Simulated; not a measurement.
# Ge8Ba4, PBE: a self-consistent calculation at fixed positions

Program: an electronic-structure code (development build), plane waves with its own PAW datasets. The cell is strained, with displaced atoms. It was generated, and needn't be a real material.

## Input

Lengths are in Å, energies in eV and positions fractional. Keys for the starting density, mixing and convergence are left out.

```yaml
crystal:
  lattice:
    - [0.030751, 9.27468, -0.194472]
    - [4.753587, 0.015376, -0.053849]
    - [2.467682, 2.476596, -7.209385]
  atoms:
    - { symbol: Ge, position: [0.211548, 0.415338, 0.171047] }
    - { symbol: Ge, position: [0.714402, 0.44105, 0.178495] }
    - { symbol: Ge, position: [0.081802, 0.673589, 0.660687] }
    - { symbol: Ge, position: [0.584273, 0.655347, 0.650587] }
    - { symbol: Ge, position: [0.19298, 0.823431, 0.312329] }
    - { symbol: Ge, position: [0.663721, 0.807735, 0.339101] }
    - { symbol: Ge, position: [0.276247, 0.584275, 0.8518] }
    - { symbol: Ge, position: [0.786046, 0.584632, 0.840034] }
    - { symbol: Ba, position: [0.005282, 0.019612, 0.986359] }
    - { symbol: Ba, position: [0.48914, 0.99006, 0.991497] }
    - { symbol: Ba, position: [0.370775, 0.231512, 0.513404] }
    - { symbol: Ba, position: [0.868922, 0.249206, 0.491023] }
kpoints:
  mp_grid: { grid: [2, 4, 3], shift: [0.5, 0.5, 0.5] }
magnetization:
  spin_polarized: false
scf:
  occupations: { method: fermi_dirac }
  lower_state_search: "off"
hamiltonian:
  pseudopotentials: { kind: paw }
  xc: pbe
basis:
  ecutwfc: 420
```

## Result

- Free energy: -58163.0526 eV per cell, -4846.9211 eV per atom (its zero depends on the PAW datasets)
- Energy extrapolated to zero smearing: -58162.9838 eV per cell
- Valence electrons: 152
- k-points at the start of the run: 12
- Spin: not polarised

Electrons near each atom are the smooth valence density's integral over a sphere (radii in Å: Ge 1.40, Ba 1.40). The spheres may overlap, only waves up to 11 Å⁻¹ are summed, and the values aren't ionic charges.

| Atom | Electrons |
|---|---|
| Ge 1 | 13.11 |
| Ge 2 | 13.00 |
| Ge 3 | 12.96 |
| Ge 4 | 13.07 |
| Ge 5 | 13.00 |
| Ge 6 | 13.13 |
| Ge 7 | 13.06 |
| Ge 8 | 12.95 |
| Ba 9 | 7.41 |
| Ba 10 | 7.40 |
| Ba 11 | 7.38 |
| Ba 12 | 7.41 |

Long-wave Fourier components of the smooth valence density, as its integral over the cell times exp(-iG·r), in electrons:

| h k l | d, Å | Re | Im |
|---|---|---|---|
| 1 0 0 | 8.708 | -1.12 | -1.79 |
| 0 0 1 | 7.128 | 0.18 | -1.88 |
| 1 0 1 | 6.779 | 1.96 | -1.87 |
| 1 0 -1 | 4.768 | 3.67 | -5.46 |
| 0 1 1 | 4.540 | -23.5 | -22.6 |
| 0 1 0 | 4.478 | -31.0 | 30.7 |
| 2 0 1 | 4.463 | -25.3 | 32.5 |
| 2 0 0 | 4.354 | -33.6 | -27.3 |
| 1 1 1 | 4.217 | -4.55 | 1.58 |
| 1 -1 0 | 4.173 | 0.41 | -1.19 |
| 1 -1 -1 | 3.858 | -2.66 | 0.12 |
| 1 1 0 | 3.816 | -1.16 | -5.66 |
| 1 0 2 | 3.788 | -3.49 | 0.52 |
| 0 0 2 | 3.564 | -22.4 | 0.99 |

This state isn't known to be the ground state.
